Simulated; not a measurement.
# Cr4O6, LDA +U: a self-consistent calculation at fixed positions

Program: an electronic-structure code (development build), plane waves with its own PAW datasets. The cell is strained, with displaced atoms. It was generated, and needn't be a real material.

## Input

Lengths are in Å, energies in eV and positions fractional. Keys for the starting density, mixing and convergence are left out.

```yaml
crystal:
  lattice:
    - [5.32485454, -0.00461324, 0.00313559]
    - [3.05042823, 4.33307662, 0.00233136]
    - [3.05522154, 1.57824415, 4.05012974]
  atoms:
    - { symbol: Cr, position: [0.12091444, 0.09366149, 0.09721439], spin: -3.0 }
    - { symbol: Cr, position: [0.40338229, 0.41993155, 0.39938835], spin: 3.0 }
    - { symbol: Cr, position: [0.89587551, 0.91818404, 0.89963659], spin: -3.0 }
    - { symbol: Cr, position: [0.60362174, 0.60557764, 0.56751845], spin: 3.0 }
    - { symbol: O, position: [0.68958763, 0.80717843, 0.25615099] }
    - { symbol: O, position: [0.22702677, 0.70904152, 0.822319] }
    - { symbol: O, position: [0.79691332, 0.27235627, 0.69875891] }
    - { symbol: O, position: [0.30965076, 0.19990516, 0.74189179] }
    - { symbol: O, position: [0.76333207, 0.29277476, 0.18646636] }
    - { symbol: O, position: [0.20712176, 0.74815333, 0.30708954] }
kpoints:
  mp_grid: { grid: [5, 5, 5], shift: [0.5, 0.0, 0.0] }
magnetization:
  spin_polarized: true
scf:
  occupations: { method: fermi_dirac }
hamiltonian:
  pseudopotentials: { kind: paw }
  xc: lda
  hubbard:
    projectors: all-electron-ortho-atomic
    sites: [{ species: Cr, l: d, u_eff: 4.74 }]
    double_counting: amf
basis:
  ecutwfc: 420
```

## Result

- Free energy: -16597.0156 eV per cell, -1659.7016 eV per atom (its zero depends on the PAW datasets)
- Energy extrapolated to zero smearing: -16596.9519 eV per cell
- Valence electrons: 92
- k-points at the start of the run: 63
- Spin: collinear
- Total spin moment of the cell: about -0.2 μB

Electrons near each atom are the smooth valence density's integral over a sphere (radii in Å: Cr 1.40, O 0.95). The spheres may overlap, only waves up to 11 Å⁻¹ are summed, and the values aren't ionic charges. The spin moments are the program's own, from other spheres that don't overlap.

| Atom | Electrons | Spin moment, μB |
|---|---|---|
| Cr 1 | 18.95 | -0.19 |
| Cr 2 | 19.31 | 0.18 |
| Cr 3 | 19.18 | -0.10 |
| Cr 4 | 19.38 | -0.02 |
| O 5 | 6.97 | 0.01 |
| O 6 | 6.46 | -0.01 |
| O 7 | 6.68 | -0.01 |
| O 8 | 6.57 | 0.00 |
| O 9 | 6.39 | -0.01 |
| O 10 | 6.88 | -0.01 |

Long-wave Fourier components of the smooth valence density, as its integral over the cell times exp(-iG·r), in electrons:

| h k l | d, Å | Re | Im |
|---|---|---|---|
| 1 1 1 | 4.497 | -2.28 | 0.52 |
| 1 0 0 | 4.055 | -0.85 | -0.48 |
| 0 0 1 | 4.048 | -0.67 | -1.82 |
| 0 1 0 | 4.038 | 0.33 | 0.72 |
| 1 0 1 | 3.598 | 22.3 | 0.86 |
| 1 1 0 | 3.591 | 22.2 | -1.65 |
| 0 1 1 | 3.585 | 26.1 | -0.57 |
| 2 1 1 | 2.647 | -34.0 | 3.31 |
| 1 1 2 | 2.640 | -31.4 | 0.84 |
| 1 2 1 | 2.633 | -32.1 | 1.48 |
| 1 0 -1 | 2.451 | 25.2 | -3.38 |
| 1 -1 0 | 2.449 | 23.4 | 0.17 |
| 0 1 -1 | 2.448 | 24.0 | -3.10 |
| 2 1 2 | 2.281 | 0.10 | 3.04 |

This state isn't known to be the ground state.
